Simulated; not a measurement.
# AsRhMn, HSE06 with spin-orbit coupling: a self-consistent calculation at fixed positions

Program: an electronic-structure code (development build), plane waves with its own PAW datasets. The cell is a known structure type with other elements put in, at an estimated volume. It was generated, and needn't be a real material.

## Input

Lengths are in Å, energies in eV and positions fractional. Keys for the starting density, mixing and convergence are left out.

```yaml
crystal:
  lattice:
    - [0.0, 2.896573, 2.896573]
    - [2.896573, 0.0, 2.896573]
    - [2.896573, 2.896573, 0.0]
  atoms:
    - { symbol: As, position: [0.0, 0.0, 0.0] }
    - { symbol: Rh, position: [0.25, 0.25, 0.25], spin: 1, spin_axis: [0.70711, 0.70711, 0.0] }
    - { symbol: Mn, position: [0.5, 0.5, 0.5], spin: 4.5, spin_axis: [0.70711, 0.70711, 0.0] }
kpoints:
  mp_grid: { grid: [3, 3, 3], shift: [0, 0, 0] }
magnetization:
  noncollinear: true
  spin_orbit: true
scf:
  occupations: { method: fermi_dirac, width: 0.0512 }
hamiltonian:
  pseudopotentials: { kind: paw_fr }
  xc: hse06
basis:
  ecutwfc: 420
```

## Result

The hybrid ran on the mesh above. Its free energy and density were then corrected to a 5×5×5 mesh, by adding the change that a PBE run showed between the two meshes.

- Free energy: -15159.5163 eV per cell, -5053.1721 eV per atom (its zero depends on the PAW datasets)
- Valence electrons: 47
- k-points at the start of the run: 12
- Spin: spinor wavefunctions
- Total spin moment of the cell: about (2.4, 2.4, 0.0) μB

Electrons near each atom are the smooth valence density's integral over a sphere (radii in Å: As 1.40, Rh 1.40, Mn 1.40). The spheres may overlap, only waves up to 11 Å⁻¹ are summed, and the values aren't ionic charges. The spin moments are the program's own, under a smooth weight round each atom that overlaps its neighbours', so an atom can show some of a neighbour's spin and they needn't add up to the total.

| Atom | Electrons | Spin moment (x, y, z), μB |
|---|---|---|
| As 1 | 14.27 | -0.15, -0.15, 0.00 |
| Rh 2 | 16.72 | -0.16, -0.16, 0.00 |
| Mn 3 | 14.32 | 2.64, 2.64, 0.00 |

Long-wave Fourier components of the smooth valence density, as the integral over the cell of the density times exp(-iG·r), in electrons:

| h k l | d, Å | Re | Im |
|---|---|---|---|
| 0 0 1 | 3.345 | -0.28 | -11.7 |
| 0 1 0 | 3.345 | -0.28 | -11.7 |
| 1 0 0 | 3.345 | -0.28 | -11.7 |
| 1 1 1 | 3.345 | -0.28 | 11.7 |
| 0 1 1 | 2.897 | 9.46 | 0.00 |
| 1 0 1 | 2.897 | 9.46 | 0.00 |
| 1 1 0 | 2.897 | 9.46 | 0.00 |
| 1 2 1 | 2.048 | 21.9 | 0.00 |
| 2 1 1 | 2.048 | 21.9 | 0.00 |
| 0 1 -1 | 2.048 | 21.9 | 0.00 |
| 1 0 -1 | 2.048 | 21.9 | 0.00 |
| 1 1 2 | 2.048 | 21.9 | 0.00 |
| 1 -1 0 | 2.048 | 21.9 | 0.00 |
| 1 1 -1 | 1.747 | -0.36 | -5.18 |

This state isn't known to be the ground state. The atoms' spin moments are those before the correction to the finer mesh.
